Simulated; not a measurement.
# Li3Zn, a composed functional: a self-consistent calculation at fixed positions

Program: an electronic-structure code (development build), plane waves with its own PAW datasets. The cell is a known structure type with other elements put in, at an estimated volume. It was generated, and needn't be a real material.

## Input

Lengths are in Å, energies in eV and positions fractional. Keys for the starting density, mixing and convergence are left out.

```yaml
crystal:
  lattice:
    - [3.724181, 0.0, 0.0]
    - [0.0, 3.724181, 0.0]
    - [0.0, 0.0, 3.724181]
  atoms:
    - { symbol: Li, position: [0.0, 0.5, 0.5] }
    - { symbol: Li, position: [0.5, 0.0, 0.5] }
    - { symbol: Li, position: [0.5, 0.5, 0.0] }
    - { symbol: Zn, position: [0.0, 0.0, 0.0] }
kpoints:
  mp_grid: { grid: [3, 3, 3], shift: [0, 0, 0] }
magnetization:
  spin_polarized: false
scf:
  occupations: { method: fermi_dirac }
hamiltonian:
  pseudopotentials: { kind: paw }
  xc:
    exchange: pbe
    correlation: pbe
    exx: { coeff: 0.237, omega: 0.271 }
basis:
  ecutwfc: 420
```

## Result

The hybrid ran on the mesh above. Its free energy and density were then corrected to a 5×5×5 mesh, by adding the change that a PBE run showed between the two meshes.

- Free energy: -3933.0310 eV per cell, -983.2578 eV per atom (its zero depends on the PAW datasets)
- Valence electrons: 21
- k-points at the start of the run: 4
- Spin: not polarised

Electrons near each atom are the smooth valence density's integral over a sphere (radii in Å: Li 1.40, Zn 1.40). The spheres may overlap, only waves up to 11 Å⁻¹ are summed, and the values aren't ionic charges.

| Atom | Electrons |
|---|---|
| Li 1 | 2.92 |
| Li 2 | 2.92 |
| Li 3 | 2.92 |
| Zn 4 | 11.28 |

Long-wave Fourier components of the smooth valence density, as its integral over the cell times exp(-iG·r), in electrons:

| h k l | d, Å | Re | Im |
|---|---|---|---|
| 0 0 1 | 3.724 | 7.32 | 0.00 |
| 0 1 0 | 3.724 | 7.32 | 0.00 |
| 1 0 0 | 3.724 | 7.32 | 0.00 |
| 0 1 1 | 2.633 | 6.03 | 0.00 |
| 0 1 -1 | 2.633 | 6.03 | 0.00 |
| 1 0 1 | 2.633 | 6.03 | 0.00 |
| 1 0 -1 | 2.633 | 6.03 | 0.00 |
| 1 1 0 | 2.633 | 6.03 | 0.00 |
| 1 -1 0 | 2.633 | 6.03 | 0.00 |
| 1 1 1 | 2.150 | 11.3 | 0.00 |
| 1 1 -1 | 2.150 | 11.3 | 0.00 |
| 1 -1 1 | 2.150 | 11.3 | 0.00 |
| 1 -1 -1 | 2.150 | 11.3 | 0.00 |
| 0 0 2 | 1.862 | 10.3 | 0.00 |

This state isn't known to be the ground state.
